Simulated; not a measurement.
# La4Fe4As4O4N, PBE: a self-consistent calculation at fixed positions

Program: an electronic-structure code (development build), plane waves with its own PAW datasets. The cell is a crystal's, with a point defect. It was generated, and needn't be a real material.

## Input

Lengths are in Å, energies in eV and positions fractional. Keys for the starting density, mixing and convergence are left out.

```yaml
crystal:
  lattice:
    - [8.404691, -0.034528, 0.041097]
    - [-0.017264, 4.155754, -0.046968]
    - [4.246855, -0.119, 8.951121]
  atoms:
    - { symbol: La, position: [0.049306, 0.249042, 0.143133] }
    - { symbol: La, position: [0.548017, 0.259708, 0.145829] }
    - { symbol: La, position: [0.455831, 0.757471, 0.852367] }
    - { symbol: La, position: [0.948134, 0.756632, 0.853267] }
    - { symbol: Fe, position: [0.123795, 0.244505, 0.503109], spin: 4.0 }
    - { symbol: Fe, position: [0.6232, 0.241775, 0.499587], spin: 4.0 }
    - { symbol: Fe, position: [0.367072, 0.76146, 0.497026], spin: -4.0 }
    - { symbol: Fe, position: [0.873371, 0.746978, 0.502586], spin: -4.0 }
    - { symbol: As, position: [0.288931, 0.241415, 0.651142] }
    - { symbol: As, position: [0.799172, 0.254774, 0.653479] }
    - { symbol: As, position: [0.198194, 0.746068, 0.346033] }
    - { symbol: As, position: [0.708501, 0.755637, 0.346049] }
    - { symbol: O, position: [0.370814, 0.247513, 0.005957] }
    - { symbol: O, position: [0.88653, 0.239229, 0.994384] }
    - { symbol: O, position: [0.116466, 0.735828, 0.999836] }
    - { symbol: O, position: [0.632781, 0.750905, 0.994646] }
    - { symbol: "N", position: [0.181387, 0.303695, 0.843625] }
kpoints:
  mp_grid: { grid: [3, 4, 2], shift: [0.5, 0.5, 0.0] }
magnetization:
  spin_polarized: true
scf:
  occupations: { method: gaussian, width: 0.0119 }
hamiltonian:
  pseudopotentials: { kind: paw }
  xc: pbe
basis:
  ecutwfc: 420
```

## Result

- Free energy: -65014.7731 eV per cell, -3824.3984 eV per atom (its zero depends on the PAW datasets)
- Energy extrapolated to zero smearing: -65014.7731 eV per cell
- Valence electrons: 197
- k-points at the start of the run: 12
- Spin: collinear
- Total spin moment of the cell: about 0.0 μB

Electrons near each atom are the smooth valence density's integral over a sphere (radii in Å: La 1.40, Fe 1.40, As 1.40, O 0.95, N 1.02). The spheres may overlap, only waves up to 11 Å⁻¹ are summed, and the values aren't ionic charges. The spin moments are the program's own, from other spheres that don't overlap.

| Atom | Electrons | Spin moment, μB |
|---|---|---|
| La 1 | 8.21 | 0.00 |
| La 2 | 8.15 | 0.00 |
| La 3 | 8.13 | 0.00 |
| La 4 | 8.23 | 0.00 |
| Fe 5 | 15.57 | 2.23 |
| Fe 6 | 15.47 | 2.41 |
| Fe 7 | 15.53 | -2.20 |
| Fe 8 | 15.52 | -2.47 |
| As 9 | 14.83 | 0.00 |
| As 10 | 14.22 | 0.00 |
| As 11 | 14.21 | 0.00 |
| As 12 | 14.19 | 0.00 |
| O 13 | 5.64 | -0.01 |
| O 14 | 5.64 | 0.00 |
| O 15 | 5.62 | 0.00 |
| O 16 | 5.65 | 0.01 |
| N 17 | 4.82 | 0.00 |

Long-wave Fourier components of the smooth valence density, as its integral over the cell times exp(-iG·r), in electrons:

| h k l | d, Å | Re | Im |
|---|---|---|---|
| 0 0 1 | 8.928 | -44.2 | 4.44 |
| 1 0 1 | 7.633 | 3.64 | 0.82 |
| 1 0 0 | 7.576 | 4.87 | -4.41 |
| 1 0 2 | 4.880 | 2.33 | 1.40 |
| 1 0 -1 | 4.835 | -1.99 | -3.81 |
| 0 0 2 | 4.464 | 50.4 | 3.68 |
| 2 0 1 | 4.202 | 6.26 | -3.79 |
| 0 1 0 | 4.155 | 1.11 | -3.84 |
| 2 0 2 | 3.816 | 22.6 | -0.64 |
| 0 1 -1 | 3.800 | -25.7 | -1.76 |
| 2 0 0 | 3.788 | -23.4 | -3.83 |
| 0 1 1 | 3.735 | 20.5 | -2.42 |
| 1 -1 1 | 3.676 | 1.10 | 5.66 |
| 1 1 0 | 3.647 | -6.18 | -0.60 |

A later search on this cell and these settings reached a state 4.8 meV per atom lower, so the state above isn't the ground state.
